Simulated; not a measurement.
# CsZn4As3, a composed functional: a self-consistent calculation at fixed positions

Program: an electronic-structure code (development build), plane waves with its own PAW datasets. The cell is strained, with displaced atoms. It was generated, and needn't be a real material.

## Input

Lengths are in Å, energies in eV and positions fractional. Keys for the starting density, mixing and convergence are left out.

```yaml
crystal:
  lattice:
    - [4.218581, -0.030466, -0.0166]
    - [-0.030466, 4.198641, -0.036987]
    - [-0.04199, -0.093562, 10.723184]
  atoms:
    - { symbol: Cs, position: [0.927475, 0.974601, 0.496868] }
    - { symbol: Zn, position: [0.035321, 0.564162, 0.152771] }
    - { symbol: Zn, position: [0.445241, 0.004918, 0.15156] }
    - { symbol: Zn, position: [0.912818, 0.51635, 0.869522] }
    - { symbol: Zn, position: [0.456052, 0.04753, 0.871632] }
    - { symbol: As, position: [0.566907, 0.46693, 0.300359] }
    - { symbol: As, position: [0.435355, 0.516007, 0.747181] }
    - { symbol: As, position: [0.868524, 0.018951, 0.036622] }
kpoints:
  mp_grid: { grid: [4, 4, 2], shift: [0.0, 0.0, 0.5] }
magnetization:
  spin_polarized: false
scf:
  occupations: { method: fermi_dirac }
  lower_state_search: "off"
hamiltonian:
  pseudopotentials: { kind: paw }
  xc: { exchange: { slater: 0.36, rpw86: 0.64 }, correlation: lyp }
basis:
  ecutwfc: 420
```

## Result

- Free energy: -33320.8956 eV per cell, -4165.1119 eV per atom (its zero depends on the PAW datasets)
- Energy extrapolated to zero smearing: -33320.8802 eV per cell
- Valence electrons: 102
- k-points at the start of the run: 16
- Spin: not polarised

Electrons near each atom are the smooth valence density's integral over a sphere (radii in Å: Cs 1.40, Zn 1.40, As 1.40). The spheres may overlap, only waves up to 11 Å⁻¹ are summed, and the values aren't ionic charges.

| Atom | Electrons |
|---|---|
| Cs 1 | 6.66 |
| Zn 2 | 11.36 |
| Zn 3 | 11.56 |
| Zn 4 | 11.31 |
| Zn 5 | 11.34 |
| As 6 | 14.03 |
| As 7 | 14.17 |
| As 8 | 14.41 |

Long-wave Fourier components of the smooth valence density, as its integral over the cell times exp(-iG·r), in electrons:

| h k l | d, Å | Re | Im |
|---|---|---|---|
| 0 0 1 | 10.722 | 30.5 | -4.87 |
| 0 0 2 | 5.361 | -14.1 | 2.92 |
| 1 0 0 | 4.218 | -10.4 | 8.16 |
| 0 1 0 | 4.198 | -6.70 | -0.25 |
| 1 0 -1 | 3.936 | 1.46 | 6.98 |
| 0 1 -1 | 3.933 | 10.6 | 3.82 |
| 1 0 1 | 3.915 | 11.7 | 0.11 |
| 0 1 1 | 3.886 | 11.3 | -5.04 |
| 0 0 3 | 3.574 | -17.4 | -5.12 |
| 0 1 -2 | 3.334 | 27.0 | 10.6 |
| 1 0 -2 | 3.328 | 33.4 | 20.6 |
| 1 0 2 | 3.302 | 20.9 | 0.98 |
| 0 1 2 | 3.277 | 37.5 | -12.3 |
| 1 -1 0 | 2.997 | -4.10 | -6.25 |

This state isn't known to be the ground state.
